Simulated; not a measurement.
# Ni2Sm, PBE with spin-orbit coupling: a self-consistent calculation at fixed positions

Program: an electronic-structure code (development build), plane waves with its own PAW datasets. The cell is a known structure type with other elements put in, at an estimated volume. It was generated, and needn't be a real material.

## Input

Lengths are in Å, energies in eV and positions fractional. Keys for the starting density, mixing and convergence are left out.

```yaml
crystal:
  lattice:
    - [3.9473116, 0.0, 0.0]
    - [-1.9736558, 3.41847444, 0.0]
    - [0.0, 0.0, 3.73268198]
  atoms:
    - { symbol: Ni, position: [0.3333, 0.6667, 0.5], spin: 2, spin_axis: [0.1369, -0.92568, -0.35268] }
    - { symbol: Ni, position: [0.6666, 0.3333, 0.5], spin: 2, spin_axis: [0.1369, -0.92568, -0.35268] }
    - { symbol: Sm, position: [0.0, 0.0, 0.0], spin: 5, spin_axis: [0.1369, -0.92568, -0.35268] }
kpoints:
  mp_grid: { grid: [5, 5, 5], shift: [0.0, 0.0, 0.5] }
magnetization:
  noncollinear: true
  spin_orbit: true
scf:
  occupations: { method: fermi_dirac }
hamiltonian:
  pseudopotentials: { kind: paw_fr }
  xc: pbe
basis:
  ecutwfc: 420
```

## Result

- Free energy: -19933.7624 eV per cell, -6644.5875 eV per atom (its zero depends on the PAW datasets)
- Energy extrapolated to zero smearing: -19933.6216 eV per cell
- Valence electrons: 52
- k-points at the start of the run: 125
- Spin: spinor wavefunctions
- Total spin moment of the cell: about (0.0, -5.4, 0.0) μB

Electrons near each atom are the smooth valence density's integral over a sphere (radii in Å: Ni 1.38, Sm 1.40). The spheres may overlap, only waves up to 11 Å⁻¹ are summed, and the values aren't ionic charges. The spin moments are the program's own, under a smooth weight round each atom that overlaps its neighbours', so an atom can show some of a neighbour's spin and they needn't add up to the total.

| Atom | Electrons | Spin moment (x, y, z), μB |
|---|---|---|
| Ni 1 | 17.88 | 0.00, 0.11, 0.00 |
| Ni 2 | 17.88 | 0.00, 0.11, 0.00 |
| Sm 3 | 13.82 | -0.02, -5.10, 0.01 |

Long-wave Fourier components of the smooth valence density, as the integral over the cell of the density times exp(-iG·r), in electrons:

| h k l | d, Å | Re | Im |
|---|---|---|---|
| 0 0 1 | 3.733 | -19.4 | 0.00 |
| 0 1 0 | 3.418 | -4.63 | 0.00 |
| 1 0 0 | 3.418 | -4.64 | 0.00 |
| 1 -1 0 | 3.418 | -4.64 | 0.00 |
| 0 1 1 | 2.521 | 19.6 | 0.00 |
| 0 1 -1 | 2.521 | 19.6 | 0.00 |
| 1 0 1 | 2.521 | 19.6 | 0.00 |
| 1 0 -1 | 2.521 | 19.6 | 0.00 |
| 1 -1 1 | 2.521 | 19.6 | 0.00 |
| 1 -1 -1 | 2.521 | 19.6 | 0.00 |
| 1 1 0 | 1.974 | 25.7 | 0.01 |
| 1 -2 0 | 1.974 | 25.7 | 0.01 |
| 2 -1 0 | 1.974 | 25.7 | 0.01 |
| 0 0 2 | 1.866 | 24.1 | 0.00 |

This state isn't known to be the ground state. An open f shell has many self-consistent states, and a run often ends in a higher one.
